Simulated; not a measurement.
# Pt2Ge, r2SCAN: a self-consistent calculation at fixed positions

Program: an electronic-structure code (development build), plane waves with its own PAW datasets. The cell is a known structure type with other elements put in, at an estimated volume. It was generated, and needn't be a real material.

## Input

Lengths are in Å, energies in eV and positions fractional. Keys for the starting density, mixing and convergence are left out.

```yaml
crystal:
  lattice:
    - [0.0, 4.00806, 0.0]
    - [4.00806, 0.0, 0.0]
    - [2.00403, 2.00403, -3.026857]
  atoms:
    - { symbol: Pt, position: [0.75, 0.25, 0.5] }
    - { symbol: Pt, position: [0.25, 0.75, 0.5] }
    - { symbol: Ge, position: [0.0, 0.0, 0.0] }
kpoints:
  mp_grid: { grid: [5, 5, 6], shift: [0.5, 0.5, 0.0] }
magnetization:
  spin_polarized: false
scf:
  occupations: { method: gaussian, width: 0.1755 }
  lower_state_search: "off"
hamiltonian:
  pseudopotentials: { kind: paw }
  xc: r2scan
basis:
  ecutwfc: 500
```

## Result

- Free energy: -29377.7157 eV per cell, -9792.5719 eV per atom (its zero depends on the PAW datasets)
- Energy extrapolated to zero smearing: -29377.7082 eV per cell
- Valence electrons: 50
- k-points at the start of the run: 48
- Spin: not polarised

Electrons near each atom are the smooth valence density's integral over a sphere (radii in Å: Pt 1.40, Ge 1.40). The spheres may overlap, only waves up to 11 Å⁻¹ are summed, and the values aren't ionic charges.

| Atom | Electrons |
|---|---|
| Pt 1 | 17.20 |
| Pt 2 | 17.20 |
| Ge 3 | 13.60 |

Long-wave Fourier components of the smooth valence density, as the integral over the cell of the density times exp(-iG·r), in electrons:

| h k l | d, Å | Re | Im |
|---|---|---|---|
| 0 1 0 | 3.342 | 10.2 | 0.00 |
| 0 1 1 | 3.342 | 10.2 | 0.00 |
| 1 0 0 | 3.342 | 10.2 | 0.00 |
| 1 0 1 | 3.342 | 10.2 | 0.00 |
| 0 0 1 | 3.027 | -12.2 | 0.00 |
| 1 1 1 | 2.834 | -11.2 | 0.00 |
| 1 -1 0 | 2.834 | -11.2 | 0.00 |
| 1 1 0 | 2.069 | 21.0 | 0.00 |
| 1 1 2 | 2.069 | 21.0 | 0.00 |
| 1 -1 1 | 2.069 | 21.0 | 0.00 |
| 1 -1 -1 | 2.069 | 21.0 | 0.00 |
| 0 2 1 | 2.004 | 20.1 | 0.00 |
| 2 0 1 | 2.004 | 20.1 | 0.00 |
| 0 1 2 | 1.802 | 6.59 | 0.00 |

This state isn't known to be the ground state.
